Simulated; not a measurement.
# Al2Bi2O8, r2SCAN: a self-consistent calculation at fixed positions

Program: an electronic-structure code (development build), plane waves with its own PAW datasets. The cell is a known structure type with other elements put in, at an estimated volume. It was generated, and needn't be a real material.

## Input

Lengths are in Å, energies in eV and positions fractional. Keys for the starting density, mixing and convergence are left out.

```yaml
crystal:
  lattice:
    - [0.0, 5.637857, 0.0]
    - [5.637857, 0.0, 0.0]
    - [2.818929, 2.818929, -6.187959]
  atoms:
    - { symbol: Al, position: [0.375, 0.125, 0.75] }
    - { symbol: Al, position: [0.625, 0.875, 0.25] }
    - { symbol: Bi, position: [0.125, 0.375, 0.25] }
    - { symbol: Bi, position: [0.875, 0.625, 0.75] }
    - { symbol: O, position: [0.42408, 0.27248, 0.91624] }
    - { symbol: O, position: [0.77248, 0.65968, 0.41624] }
    - { symbol: O, position: [0.15968, 0.81128, 0.91624] }
    - { symbol: O, position: [0.31128, 0.92408, 0.41624] }
    - { symbol: O, position: [0.57592, 0.72752, 0.08376] }
    - { symbol: O, position: [0.22752, 0.34032, 0.58376] }
    - { symbol: O, position: [0.84032, 0.18872, 0.08376] }
    - { symbol: O, position: [0.68872, 0.07592, 0.58376] }
kpoints:
  mp_grid: { grid: [4, 4, 3], shift: [0.0, 0.0, 0.5] }
magnetization:
  spin_polarized: false
scf:
  occupations: { method: fermi_dirac }
  lower_state_search: "off"
hamiltonian:
  pseudopotentials: { kind: paw }
  xc: r2scan
basis:
  ecutwfc: 500
```

## Result

- Free energy: -30443.6221 eV per cell, -2536.9685 eV per atom (its zero depends on the PAW datasets)
- Energy extrapolated to zero smearing: -30443.3375 eV per cell
- Valence electrons: 84
- k-points at the start of the run: 26
- Spin: not polarised

Electrons near each atom are the smooth valence density's integral over a sphere (radii in Å: Al 1.40, Bi 1.40, O 0.95). The spheres may overlap, only waves up to 11 Å⁻¹ are summed, and the values aren't ionic charges.

| Atom | Electrons |
|---|---|
| Al 1 | 3.67 |
| Al 2 | 3.67 |
| Bi 3 | 12.21 |
| Bi 4 | 12.21 |
| O 5 | 5.52 |
| O 6 | 5.52 |
| O 7 | 5.52 |
| O 8 | 5.52 |
| O 9 | 5.52 |
| O 10 | 5.52 |
| O 11 | 5.52 |
| O 12 | 5.52 |

Long-wave Fourier components of the smooth valence density, as its integral over the cell times exp(-iG·r), in electrons:

| h k l | d, Å | Re | Im |
|---|---|---|---|
| 0 1 1 | 5.131 | -7.38 | 0.00 |
| 0 1 0 | 5.131 | -7.38 | 0.00 |
| 1 0 0 | 5.131 | 7.38 | 0.00 |
| 1 0 1 | 5.131 | -7.38 | 0.00 |
| 1 -1 1 | 3.351 | 19.9 | 0.00 |
| 1 -1 -1 | 3.351 | -19.9 | 0.00 |
| 1 1 2 | 3.351 | 19.9 | 0.00 |
| 1 1 0 | 3.351 | -19.9 | 0.00 |
| 0 1 2 | 3.329 | 3.75 | 0.00 |
| 1 0 -1 | 3.329 | 3.75 | 0.00 |
| 0 1 -1 | 3.329 | 3.75 | 0.00 |
| 1 0 2 | 3.329 | -3.75 | 0.00 |
| 0 0 2 | 3.094 | 1.18 | 0.00 |
| 0 2 1 | 2.819 | -2.94 | 0.00 |

This state isn't known to be the ground state.
